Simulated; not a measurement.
# Co4Ga4Er4, PBEsol: a self-consistent calculation at fixed positions

Program: an electronic-structure code (development build), plane waves with its own PAW datasets. The cell matches entry 1525271 of the Crystallography Open Database, at 0.978 times its volume per atom.

## Input

Lengths are in Å, energies in eV and positions fractional. Keys for the starting density, mixing and convergence are left out.

```yaml
crystal:
  lattice:
    - [6.92175422, 0.0, 0.0]
    - [0.0, 4.3180311, 0.0]
    - [0.0, 0.0, 6.92870278]
  atoms:
    - { symbol: Co, position: [0.803, 0.25, 0.608] }
    - { symbol: Co, position: [0.697, 0.75, 0.108] }
    - { symbol: Co, position: [0.303, 0.25, 0.892] }
    - { symbol: Co, position: [0.197, 0.75, 0.392] }
    - { symbol: Ga, position: [0.169, 0.25, 0.576] }
    - { symbol: Ga, position: [0.331, 0.75, 0.076] }
    - { symbol: Ga, position: [0.669, 0.25, 0.924] }
    - { symbol: Ga, position: [0.831, 0.75, 0.424] }
    - { symbol: Er, position: [0.014, 0.25, 0.183] }
    - { symbol: Er, position: [0.486, 0.75, 0.683] }
    - { symbol: Er, position: [0.514, 0.25, 0.317] }
    - { symbol: Er, position: [0.986, 0.75, 0.817] }
kpoints:
  mp_grid: { grid: [3, 4, 3], shift: [0.5, 0.0, 0.0] }
magnetization:
  spin_polarized: false
scf:
  occupations: { method: methfessel_paxton, width: 0.1212 }
  lower_state_search: "off"
hamiltonian:
  pseudopotentials: { kind: paw }
  xc: pbesol
basis:
  ecutwfc: 420
```

## Result

- Free energy: -83238.1857 eV per cell, -6936.5155 eV per atom (its zero depends on the PAW datasets)
- Energy extrapolated to zero smearing: -83238.1594 eV per cell
- Valence electrons: 208
- k-points at the start of the run: 12
- Spin: not polarised

Electrons near each atom are the smooth valence density's integral over a sphere (radii in Å: Co 1.39, Ga 1.40, Er 1.40). The spheres may overlap, only waves up to 11 Å⁻¹ are summed, and the values aren't ionic charges.

| Atom | Electrons |
|---|---|
| Co 1 | 16.76 |
| Co 2 | 16.76 |
| Co 3 | 16.76 |
| Co 4 | 16.76 |
| Ga 5 | 12.32 |
| Ga 6 | 12.32 |
| Ga 7 | 12.32 |
| Ga 8 | 12.32 |
| Er 9 | 20.09 |
| Er 10 | 20.09 |
| Er 11 | 20.09 |
| Er 12 | 20.09 |

Long-wave Fourier components of the smooth valence density, as its integral over the cell times exp(-iG·r), in electrons:

| h k l | d, Å | Re | Im |
|---|---|---|---|
| 1 0 1 | 4.897 | -4.74 | 0.00 |
| 1 0 -1 | 4.897 | -4.74 | 0.00 |
| 0 1 1 | 3.665 | -6.37 | 0.00 |
| 0 1 -1 | 3.665 | 6.37 | 0.00 |
| 0 0 2 | 3.464 | -8.30 | 0.00 |
| 2 0 0 | 3.461 | -0.87 | 0.00 |
| 1 1 1 | 3.239 | -11.4 | 0.00 |
| 1 1 -1 | 3.239 | -11.4 | 0.00 |
| 1 -1 1 | 3.239 | 11.4 | 0.00 |
| 1 -1 -1 | 3.239 | 11.4 | 0.00 |
| 1 0 2 | 3.098 | 17.2 | 0.00 |
| 1 0 -2 | 3.098 | -17.2 | 0.00 |
| 2 0 1 | 3.096 | -14.9 | 0.00 |
| 2 0 -1 | 3.096 | 14.9 | 0.00 |

This state isn't known to be the ground state.
